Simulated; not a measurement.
# LuS2Rb, PBEsol +U with spin-orbit coupling: a self-consistent calculation at fixed positions

Program: an electronic-structure code (development build), plane waves with its own PAW datasets. The cell matches entry 4030790 of the Crystallography Open Database, at 0.978 times its volume per atom.

## Input

Lengths are in Å, energies in eV and positions fractional. Keys for the starting density, mixing and convergence are left out.

```yaml
crystal:
  lattice:
    - [1.980444, 3.430222, 0.0]
    - [-1.980444, 3.430222, 0.0]
    - [0.0, -2.286815, 7.555232]
  atoms:
    - { symbol: Lu, position: [0.5, 0.5, 0.5] }
    - { symbol: S, position: [0.2303, 0.2303, 0.6909] }
    - { symbol: S, position: [0.7697, 0.7697, 0.3091] }
    - { symbol: Rb, position: [0.0, 0.0, 0.0] }
kpoints:
  mp_grid: { grid: [5, 5, 3], shift: [0.5, 0.5, 0.0] }
magnetization:
  noncollinear: true
  spin_orbit: true
scf:
  occupations: { method: fermi_dirac }
hamiltonian:
  pseudopotentials: { kind: paw_fr }
  xc: pbesol
  hubbard:
    projectors: all-electron-ortho-atomic
    sites: [{ species: Lu, l: f, u: 6.35, j: 0.63 }]
basis:
  ecutwfc: 420
```

## Result

- Free energy: -19622.9339 eV per cell, -4905.7335 eV per atom (its zero depends on the PAW datasets)
- Energy extrapolated to zero smearing: -19622.9339 eV per cell
- Valence electrons: 46
- k-points at the start of the run: 24
- Spin: spinor wavefunctions, with every site's spin moment under 0.01 μB

Electrons near each atom are the smooth valence density's integral over a sphere (radii in Å: Lu 1.40, S 1.32, Rb 1.40). The spheres may overlap, only waves up to 11 Å⁻¹ are summed, and the values aren't ionic charges.

| Atom | Electrons |
|---|---|
| Lu 1 | 22.85 |
| S 2 | 5.39 |
| S 3 | 5.39 |
| Rb 4 | 7.49 |

Eigenvalues of the Hubbard occupation matrices (spin and orbital together):

- Lu 1 4f: 1.00 1.00 1.00 1.00 1.00 1.00 1.00 1.00 1.00 1.00 1.00 1.00 1.00 1.00

Long-wave Fourier components of the smooth valence density, as its integral over the cell times exp(-iG·r), in electrons:

| h k l | d, Å | Re | Im |
|---|---|---|---|
| 0 0 1 | 7.555 | -19.4 | 0.00 |
| 0 0 2 | 3.778 | 19.0 | 0.00 |
| 0 1 0 | 3.392 | -12.7 | 0.00 |
| 1 0 0 | 3.392 | -12.7 | 0.00 |
| 1 1 -1 | 3.392 | -12.7 | 0.00 |
| 0 1 -1 | 3.283 | 16.6 | 0.00 |
| 1 0 -1 | 3.283 | 16.6 | 0.00 |
| 1 1 0 | 3.283 | 16.7 | 0.00 |
| 0 1 1 | 2.934 | 25.6 | 0.00 |
| 1 0 1 | 2.934 | 25.6 | 0.00 |
| 1 1 -2 | 2.934 | 25.6 | 0.00 |
| 0 1 -2 | 2.735 | -9.98 | 0.00 |
| 1 0 -2 | 2.735 | -9.98 | 0.00 |
| 1 1 1 | 2.735 | -9.99 | 0.00 |

This state isn't known to be the ground state.
